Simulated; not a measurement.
# Zn4Li4F, a composed functional: a self-consistent calculation at fixed positions

Program: an electronic-structure code (development build), plane waves with its own PAW datasets. The cell is a crystal's, with a point defect. It was generated, and needn't be a real material.

## Input

Lengths are in Å, energies in eV and positions fractional. Keys for the starting density, mixing and convergence are left out.

```yaml
crystal:
  lattice:
    - [-6.364862, 3.210117, 3.278987]
    - [3.17926, 0.0365, 3.236144]
    - [3.185073, 3.184715, 0.030687]
  atoms:
    - { symbol: Zn, position: [0.257913, 0.776152, 0.740318] }
    - { symbol: Zn, position: [0.744229, 0.240567, 0.251879] }
    - { symbol: Zn, position: [0.378171, 0.118587, 0.1129] }
    - { symbol: Zn, position: [0.876711, 0.617568, 0.619479] }
    - { symbol: Li, position: [0.005635, 0.984053, 0.003102] }
    - { symbol: Li, position: [0.495986, 0.495675, 0.50083] }
    - { symbol: Li, position: [0.125987, 0.378064, 0.377255] }
    - { symbol: Li, position: [0.624432, 0.897113, 0.864157] }
    - { symbol: F, position: [0.306987, 0.172743, 0.712137] }
kpoints:
  mp_grid: { grid: [3, 5, 5], shift: [0.0, 0.5, 0.0] }
magnetization:
  spin_polarized: false
scf:
  occupations: { method: fermi_dirac }
  lower_state_search: "off"
hamiltonian:
  pseudopotentials: { kind: paw }
  xc: { exchange: r2scan, correlation: pbesol }
total_charge: -1
basis:
  ecutwfc: 500
```

## Result

- Free energy: -14948.5921 eV per cell, -1660.9547 eV per atom (its zero depends on the PAW datasets)
- Energy extrapolated to zero smearing: -14948.5610 eV per cell
- Valence electrons: 68
- k-points at the start of the run: 38
- Spin: not polarised

Electrons near each atom are the smooth valence density's integral over a sphere (radii in Å: Zn 1.40, Li 1.40, F 0.96). The spheres may overlap, only waves up to 11 Å⁻¹ are summed, and the values aren't ionic charges.

| Atom | Electrons |
|---|---|
| Zn 1 | 12.18 |
| Zn 2 | 11.24 |
| Zn 3 | 12.39 |
| Zn 4 | 11.21 |
| Li 5 | 2.72 |
| Li 6 | 3.12 |
| Li 7 | 3.26 |
| Li 8 | 2.76 |
| F 9 | 7.09 |

Long-wave Fourier components of the smooth valence density, as its integral over the cell times exp(-iG·r), in electrons:

| h k l | d, Å | Re | Im |
|---|---|---|---|
| 1 0 0 | 7.443 | -3.35 | -6.24 |
| 0 1 0 | 3.868 | 4.85 | -5.31 |
| 1 -1 -1 | 3.851 | -6.17 | -3.18 |
| 0 0 1 | 3.824 | -1.99 | 5.91 |
| 2 0 0 | 3.722 | -18.5 | 18.7 |
| 0 1 1 | 3.721 | -8.29 | -10.1 |
| 1 0 -1 | 3.675 | -20.5 | -10.7 |
| 1 -1 0 | 3.666 | -12.2 | -20.0 |
| 1 1 0 | 3.239 | -5.61 | -1.57 |
| 2 -1 -1 | 3.182 | -0.58 | 7.50 |
| 1 0 1 | 3.181 | 5.34 | -1.08 |
| 1 1 1 | 2.974 | 3.67 | -5.04 |
| 2 0 -1 | 2.938 | 6.69 | 3.18 |
| 2 -1 0 | 2.910 | -5.07 | -2.41 |

This state isn't known to be the ground state.
